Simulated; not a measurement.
# Al2Na2P4K4, r2SCAN: a self-consistent calculation at fixed positions

Program: an electronic-structure code (development build), plane waves with its own PAW datasets. The cell is a known structure type with other elements put in, at an estimated volume. It was generated, and needn't be a real material.

## Input

Lengths are in Å, energies in eV and positions fractional. Keys for the starting density, mixing and convergence are left out.

```yaml
crystal:
  lattice:
    - [0.0, 0.0, 6.353455]
    - [6.56388, 0.0, 0.0]
    - [3.28194, 7.191186, -3.176728]
  atoms:
    - { symbol: Al, position: [0.75, 0.5, 0.0] }
    - { symbol: Al, position: [0.25, 0.5, 0.0] }
    - { symbol: Na, position: [0.25, 0.0, 0.0] }
    - { symbol: Na, position: [0.75, 0.0, 0.0] }
    - { symbol: P, position: [0.59198, 0.60648, 0.18396] }
    - { symbol: P, position: [0.40802, 0.39352, 0.81604] }
    - { symbol: P, position: [0.90802, 0.79044, 0.81604] }
    - { symbol: P, position: [0.09198, 0.20956, 0.18396] }
    - { symbol: K, position: [0.82476, 0.41737, 0.64952] }
    - { symbol: K, position: [0.17524, 0.58263, 0.35048] }
    - { symbol: K, position: [0.67524, 0.06689, 0.35048] }
    - { symbol: K, position: [0.32476, 0.93311, 0.64952] }
kpoints:
  mp_grid: { grid: [3, 3, 3], shift: [0.0, 0.0, 0.0] }
magnetization:
  spin_polarized: false
scf:
  occupations: { method: fermi_dirac }
  lower_state_search: "off"
hamiltonian:
  pseudopotentials: { kind: paw }
  xc: r2scan
basis:
  ecutwfc: 500
```

## Result

- Free energy: -13273.0771 eV per cell, -1106.0898 eV per atom (its zero depends on the PAW datasets)
- Energy extrapolated to zero smearing: -13273.0771 eV per cell
- Valence electrons: 80
- k-points at the start of the run: 8
- Spin: not polarised

Electrons near each atom are the smooth valence density's integral over a sphere (radii in Å: Al 1.40, Na 1.40, P 1.39, K 1.40). The spheres may overlap, only waves up to 11 Å⁻¹ are summed, and the values aren't ionic charges.

| Atom | Electrons |
|---|---|
| Al 1 | 2.19 |
| Al 2 | 2.19 |
| Na 3 | 8.38 |
| Na 4 | 8.38 |
| P 5 | 4.56 |
| P 6 | 4.56 |
| P 7 | 4.56 |
| P 8 | 4.56 |
| K 9 | 7.85 |
| K 10 | 7.85 |
| K 11 | 7.85 |
| K 12 | 7.85 |

Long-wave Fourier components of the smooth valence density, as its integral over the cell times exp(-iG·r), in electrons:

| h k l | d, Å | Re | Im |
|---|---|---|---|
| 0 0 1 | 7.191 | 9.79 | 0.00 |
| 0 1 0 | 5.971 | 8.56 | 0.00 |
| 0 1 1 | 5.971 | 8.56 | 0.00 |
| 0 1 -1 | 3.872 | 12.2 | 0.00 |
| 0 1 2 | 3.872 | 12.2 | 0.00 |
| 1 1 1 | 3.854 | 9.48 | 0.00 |
| 1 1 -1 | 3.854 | -9.48 | 0.00 |
| 1 -1 0 | 3.854 | -9.48 | 0.00 |
| 1 -1 -2 | 3.854 | 9.48 | 0.00 |
| 0 0 2 | 3.596 | 1.77 | 0.00 |
| 0 2 1 | 3.282 | -13.7 | 0.00 |
| 2 0 -1 | 3.177 | 15.0 | 0.00 |
| 0 2 0 | 2.986 | 23.6 | 0.00 |
| 0 2 2 | 2.986 | 23.6 | 0.00 |

This state isn't known to be the ground state.
